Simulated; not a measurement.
# V4P4, r2SCAN: a self-consistent calculation at fixed positions

Program: an electronic-structure code (development build), plane waves with its own PAW datasets. The cell is strained, with displaced atoms. It was generated, and needn't be a real material.

## Input

Lengths are in Å, energies in eV and positions fractional. Keys for the starting density, mixing and convergence are left out.

```yaml
crystal:
  lattice:
    - [4.705973, 2.717944, 0.000911]
    - [-1.568727, 2.718064, -0.000884]
    - [0.001756, -0.000984, 6.131576]
  atoms:
    - { symbol: V, position: [0.043551, 0.972873, 0.016242] }
    - { symbol: V, position: [0.519435, 0.452091, 0.98337] }
    - { symbol: V, position: [0.022403, 0.011593, 0.517674] }
    - { symbol: V, position: [0.529835, 0.527086, 0.49155] }
    - { symbol: P, position: [0.17771, 0.514036, 0.24416] }
    - { symbol: P, position: [0.712439, 0.970533, 0.294182] }
    - { symbol: P, position: [0.323714, 0.991924, 0.728892] }
    - { symbol: P, position: [0.803108, 0.506431, 0.754668] }
kpoints:
  mp_grid: { grid: [4, 6, 3], shift: [0.0, 0.5, 0.5] }
magnetization:
  spin_polarized: false
scf:
  occupations: { method: fermi_dirac }
  lower_state_search: "off"
hamiltonian:
  pseudopotentials: { kind: paw }
  xc: r2scan
basis:
  ecutwfc: 500
```

## Result

- Free energy: -14709.4462 eV per cell, -1838.6808 eV per atom (its zero depends on the PAW datasets)
- Energy extrapolated to zero smearing: -14709.3651 eV per cell
- Valence electrons: 72
- k-points at the start of the run: 36
- Spin: not polarised

Electrons near each atom are the smooth valence density's integral over a sphere (radii in Å: V 1.40, P 1.39). The spheres may overlap, only waves up to 11 Å⁻¹ are summed, and the values aren't ionic charges.

| Atom | Electrons |
|---|---|
| V 1 | 12.74 |
| V 2 | 12.60 |
| V 3 | 12.98 |
| V 4 | 13.06 |
| P 5 | 5.22 |
| P 6 | 5.28 |
| P 7 | 5.30 |
| P 8 | 5.27 |

Long-wave Fourier components of the smooth valence density, as the integral over the cell of the density times exp(-iG·r), in electrons:

| h k l | d, Å | Re | Im |
|---|---|---|---|
| 0 0 1 | 6.132 | -1.39 | 0.81 |
| 1 0 0 | 5.434 | 0.07 | -0.69 |
| 1 0 1 | 4.068 | -0.09 | -3.82 |
| 1 0 -1 | 4.066 | 0.33 | -1.10 |
| 0 1 0 | 3.138 | 0.36 | 0.49 |
| 0 0 2 | 3.066 | 26.1 | -0.43 |
| 0 1 -1 | 2.794 | -1.38 | -1.61 |
| 0 1 1 | 2.793 | 0.27 | -2.12 |
| 1 1 0 | 2.718 | 28.0 | -3.86 |
| 1 -1 0 | 2.717 | 27.7 | -7.19 |
| 2 0 0 | 2.717 | 24.6 | -10.8 |
| 1 0 2 | 2.671 | -2.78 | -6.39 |
| 1 0 -2 | 2.670 | 1.86 | 4.95 |
| 1 1 -1 | 2.485 | -3.19 | 3.99 |

This state isn't known to be the ground state.
